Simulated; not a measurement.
# Sb3Ti2Cu, a composed functional: a self-consistent calculation at fixed positions

Program: an electronic-structure code (development build), plane waves with its own PAW datasets. The cell is strained, with displaced atoms. It was generated, and needn't be a real material.

## Input

Lengths are in Å, energies in eV and positions fractional. Keys for the starting density, mixing and convergence are left out.

```yaml
crystal:
  lattice:
    - [3.83302, 0.079501, 0.007735]
    - [0.079501, 4.087377, 0.057234]
    - [0.017041, 0.126093, 9.064319]
  atoms:
    - { symbol: Sb, position: [0.001333, 0.487323, 0.396055] }
    - { symbol: Sb, position: [0.475019, 0.975621, 0.63633] }
    - { symbol: Ti, position: [0.006337, 0.489601, 0.740915], spin: 1.0 }
    - { symbol: Ti, position: [0.521956, 0.009824, 0.279762], spin: -1.0 }
    - { symbol: Sb, position: [0.481098, 0.476781, 0.004751] }
    - { symbol: Cu, position: [0.011366, 0.045391, 0.991993], spin: 1.0 }
kpoints:
  mp_grid: { grid: [5, 5, 2], shift: [0, 0, 0] }
magnetization:
  spin_polarized: true
scf:
  occupations: { method: fermi_dirac }
hamiltonian:
  pseudopotentials: { kind: paw }
  xc: { exchange: pbesol, correlation: pbesol, exx: { coeff: 0.273 } }
basis:
  ecutwfc: 420
```

## Result

- Free energy: -30868.6941 eV per cell, -5144.7823 eV per atom (its zero depends on the PAW datasets)
- Energy extrapolated to zero smearing: -30868.6841 eV per cell
- Valence electrons: 88
- k-points at the start of the run: 26
- Spin: collinear
- Total spin moment of the cell: about -1.6 μB

Electrons near each atom are the smooth valence density's integral over a sphere (radii in Å: Sb 1.40, Ti 1.40, Cu 1.40). The spheres may overlap, only waves up to 11 Å⁻¹ are summed, and the values aren't ionic charges. The spin moments are the program's own, from other spheres that don't overlap.

| Atom | Electrons | Spin moment, μB |
|---|---|---|
| Sb 1 | 13.09 | 0.07 |
| Sb 2 | 13.08 | 0.00 |
| Ti 3 | 10.52 | -0.22 |
| Ti 4 | 10.48 | -1.14 |
| Sb 5 | 13.12 | 0.01 |
| Cu 6 | 18.43 | -0.01 |

Long-wave Fourier components of the smooth valence density, as its integral over the cell times exp(-iG·r), in electrons:

| h k l | d, Å | Re | Im |
|---|---|---|---|
| 0 0 1 | 9.062 | 9.33 | 2.75 |
| 0 0 2 | 4.531 | 11.8 | 3.09 |
| 0 1 0 | 4.084 | 4.69 | -6.54 |
| 1 0 0 | 3.831 | 5.70 | -3.33 |
| 0 1 1 | 3.762 | 3.84 | -7.66 |
| 0 1 -1 | 3.685 | 6.88 | -4.89 |
| 1 0 1 | 3.532 | 7.69 | 1.91 |
| 1 0 -1 | 3.525 | 2.52 | -4.72 |
| 0 1 2 | 3.076 | 4.50 | -17.0 |
| 0 0 3 | 3.021 | 39.4 | -2.98 |
| 0 1 -2 | 2.992 | -0.42 | 6.85 |
| 1 0 2 | 2.930 | 7.12 | 13.0 |
| 1 0 -2 | 2.921 | 10.4 | -17.9 |
| 1 1 0 | 2.852 | -8.57 | -4.75 |

This state isn't known to be the ground state.
